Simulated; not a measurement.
# Cd4Pd4, PBE: a self-consistent calculation at fixed positions

Program: an electronic-structure code (development build), plane waves with its own PAW datasets. The cell is strained, with displaced atoms. It was generated, and needn't be a real material.

## Input

Lengths are in Å, energies in eV and positions fractional. Keys for the starting density, mixing and convergence are left out.

```yaml
crystal:
  lattice:
    - [3.009126, 3.024646, -3.572274]
    - [-3.027431, 3.040663, 3.570367]
    - [3.03146, -0.010297, 3.582311]
  atoms:
    - { symbol: Cd, position: [0.068602, 0.019282, 0.059704] }
    - { symbol: Cd, position: [0.512966, 0.548522, 0.931852] }
    - { symbol: Cd, position: [0.776968, 0.256803, 0.470911] }
    - { symbol: Cd, position: [0.289453, 0.743603, 0.621906] }
    - { symbol: Pd, position: [0.220362, 0.324256, 0.507719] }
    - { symbol: Pd, position: [0.72168, 0.729461, 0.502909] }
    - { symbol: Pd, position: [0.478558, 0.939086, 0.028752] }
    - { symbol: Pd, position: [0.05168, 0.526555, 0.038056] }
kpoints:
  mp_grid: { grid: [4, 4, 4], shift: [0.5, 0.5, 0.5] }
magnetization:
  spin_polarized: false
scf:
  occupations: { method: fermi_dirac }
  lower_state_search: "off"
hamiltonian:
  pseudopotentials: { kind: paw }
  xc: pbe
basis:
  ecutwfc: 420
```

## Result

- Free energy: -60905.0339 eV per cell, -7613.1292 eV per atom (its zero depends on the PAW datasets)
- Energy extrapolated to zero smearing: -60904.9962 eV per cell
- Valence electrons: 152
- k-points at the start of the run: 32
- Spin: not polarised

Electrons near each atom are the smooth valence density's integral over a sphere (radii in Å: Cd 1.40, Pd 1.40). The spheres may overlap, only waves up to 11 Å⁻¹ are summed, and the values aren't ionic charges.

| Atom | Electrons |
|---|---|
| Cd 1 | 18.90 |
| Cd 2 | 19.51 |
| Cd 3 | 19.02 |
| Cd 4 | 19.72 |
| Pd 5 | 17.74 |
| Pd 6 | 17.47 |
| Pd 7 | 17.77 |
| Pd 8 | 17.58 |

Long-wave Fourier components of the smooth valence density, as its integral over the cell times exp(-iG·r), in electrons:

| h k l | d, Å | Re | Im |
|---|---|---|---|
| 0 1 0 | 5.077 | -10.5 | 12.9 |
| 1 0 0 | 5.058 | -3.35 | -12.4 |
| 0 0 1 | 4.628 | 1.61 | 4.16 |
| 1 -1 0 | 4.611 | -2.82 | 21.2 |
| 1 0 -1 | 3.589 | -10.6 | 0.05 |
| 0 1 1 | 3.579 | -4.89 | 0.93 |
| 1 -1 -1 | 3.577 | 7.44 | -9.35 |
| 0 1 -1 | 3.281 | 21.7 | 22.0 |
| 1 0 1 | 3.263 | 7.06 | -27.8 |
| 1 1 0 | 3.033 | 7.46 | -18.5 |
| 1 -1 1 | 3.025 | -1.57 | -9.00 |
| 1 -2 0 | 2.747 | -4.00 | -8.98 |
| 2 -1 0 | 2.737 | 6.38 | -4.39 |
| 1 1 -1 | 2.542 | 0.69 | -15.5 |

This state isn't known to be the ground state.
